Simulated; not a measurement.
# Tl4Pd2Sr2, LDA: a self-consistent calculation at fixed positions

Program: an electronic-structure code (development build), plane waves with its own PAW datasets. The cell is strained, with displaced atoms. It was generated, and needn't be a real material.

## Input

Lengths are in Å, energies in eV and positions fractional. Keys for the starting density, mixing and convergence are left out.

```yaml
crystal:
  lattice:
    - [4.47784, -0.072807, -0.036765]
    - [2.32805, -5.508476, 0.013176]
    - [0.066628, 0.046718, -8.004783]
  atoms:
    - { symbol: Tl, position: [0.130104, 0.708492, 0.454284] }
    - { symbol: Tl, position: [0.877239, 0.276213, 0.941663] }
    - { symbol: Tl, position: [0.839091, 0.269844, 0.557222] }
    - { symbol: Tl, position: [0.162259, 0.712246, 0.043626] }
    - { symbol: Pd, position: [0.293703, 0.429786, 0.760507] }
    - { symbol: Pd, position: [0.738248, 0.548108, 0.243952] }
    - { symbol: Sr, position: [0.416034, 0.146724, 0.243206] }
    - { symbol: Sr, position: [0.579311, 0.86186, 0.757721] }
kpoints:
  mp_grid: { grid: [5, 4, 3], shift: [0.5, 0.0, 0.5] }
magnetization:
  spin_polarized: false
scf:
  occupations: { method: fermi_dirac }
  lower_state_search: "off"
hamiltonian:
  pseudopotentials: { kind: paw }
  xc: lda
basis:
  ecutwfc: 420
```

## Result

- Free energy: -65168.1109 eV per cell, -8146.0139 eV per atom (its zero depends on the PAW datasets)
- Energy extrapolated to zero smearing: -65168.0497 eV per cell
- Valence electrons: 108
- k-points at the start of the run: 31
- Spin: not polarised

Electrons near each atom are the smooth valence density's integral over a sphere (radii in Å: Tl 1.40, Pd 1.40, Sr 1.40). The spheres may overlap, only waves up to 11 Å⁻¹ are summed, and the values aren't ionic charges.

| Atom | Electrons |
|---|---|
| Tl 1 | 11.36 |
| Tl 2 | 11.44 |
| Tl 3 | 11.39 |
| Tl 4 | 11.41 |
| Pd 5 | 17.36 |
| Pd 6 | 17.28 |
| Sr 7 | 8.07 |
| Sr 8 | 8.08 |

Long-wave Fourier components of the smooth valence density, as its integral over the cell times exp(-iG·r), in electrons:

| h k l | d, Å | Re | Im |
|---|---|---|---|
| 0 0 1 | 8.004 | 2.56 | 1.81 |
| 0 1 0 | 5.470 | -28.1 | -2.72 |
| 0 1 -1 | 4.541 | -13.3 | -1.46 |
| 0 1 1 | 4.491 | 10.9 | 1.32 |
| 1 1 0 | 4.191 | 6.33 | 1.27 |
| 1 0 0 | 4.096 | 6.55 | -0.01 |
| 0 0 2 | 4.002 | -11.7 | 1.14 |
| 1 1 1 | 3.730 | -15.1 | -0.31 |
| 1 1 -1 | 3.696 | 13.2 | -4.12 |
| 1 0 1 | 3.676 | 11.9 | -4.37 |
| 1 0 -1 | 3.617 | -13.0 | -0.69 |
| 0 1 -2 | 3.248 | 11.7 | 3.80 |
| 0 1 2 | 3.211 | 12.0 | 2.06 |
| 1 1 2 | 2.910 | 24.6 | -0.14 |

This state isn't known to be the ground state.
